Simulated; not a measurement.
# AuSm, PBE: a self-consistent calculation at fixed positions

Program: an electronic-structure code (development build), plane waves with its own PAW datasets. The cell is a known structure type with other elements put in, then strained and with its atoms displaced. It was generated, and needn't be a real material.

## Input

Lengths are in Å, energies in eV and positions fractional. Keys for the starting density, mixing and convergence are left out.

```yaml
crystal:
  lattice:
    - [3.765022, 0.03193, -0.00978]
    - [0.03193, 3.579684, -0.036613]
    - [-0.00978, -0.036613, 3.573135]
  atoms:
    - { symbol: Au, position: [0.006987, 0.001543, 0.994553] }
    - { symbol: Sm, position: [0.50029, 0.485904, 0.509431] }
kpoints:
  mp_grid: { grid: [5, 5, 5], shift: [0.0, 0.5, 0.0] }
magnetization:
  spin_polarized: false
scf:
  occupations: { method: fermi_dirac }
  lower_state_search: "off"
hamiltonian:
  pseudopotentials: { kind: paw }
  xc: pbe
basis:
  ecutwfc: 420
```

## Result

- Free energy: -21390.9806 eV per cell, -10695.4903 eV per atom (its zero depends on the PAW datasets)
- Energy extrapolated to zero smearing: -21390.5864 eV per cell
- Valence electrons: 35
- k-points at the start of the run: 63
- Spin: not polarised

Electrons near each atom are the smooth valence density's integral over a sphere (radii in Å: Au 1.40, Sm 1.40). The spheres may overlap, only waves up to 11 Å⁻¹ are summed, and the values aren't ionic charges.

| Atom | Electrons |
|---|---|
| Au 1 | 17.87 |
| Sm 2 | 13.72 |

Long-wave Fourier components of the smooth valence density, as its integral over the cell times exp(-iG·r), in electrons:

| h k l | d, Å | Re | Im |
|---|---|---|---|
| 1 0 0 | 3.765 | 3.39 | -0.59 |
| 0 1 0 | 3.579 | 3.42 | -1.03 |
| 0 0 1 | 3.572 | 3.37 | 1.06 |
| 1 1 0 | 2.616 | 17.6 | 0.10 |
| 1 0 -1 | 2.598 | 17.5 | -0.36 |
| 1 0 1 | 2.585 | 17.4 | -0.55 |
| 1 -1 0 | 2.572 | 17.3 | -1.00 |
| 0 1 -1 | 2.554 | 17.1 | 0.64 |
| 0 1 1 | 2.503 | 16.8 | 0.45 |
| 1 1 -1 | 2.130 | 1.98 | -1.52 |
| 1 -1 1 | 2.098 | 1.97 | 0.84 |
| 1 1 1 | 2.093 | 1.90 | -0.30 |
| 1 -1 -1 | 2.076 | 1.86 | -0.33 |
| 2 0 0 | 1.882 | 10.8 | -0.57 |

This state isn't known to be the ground state.
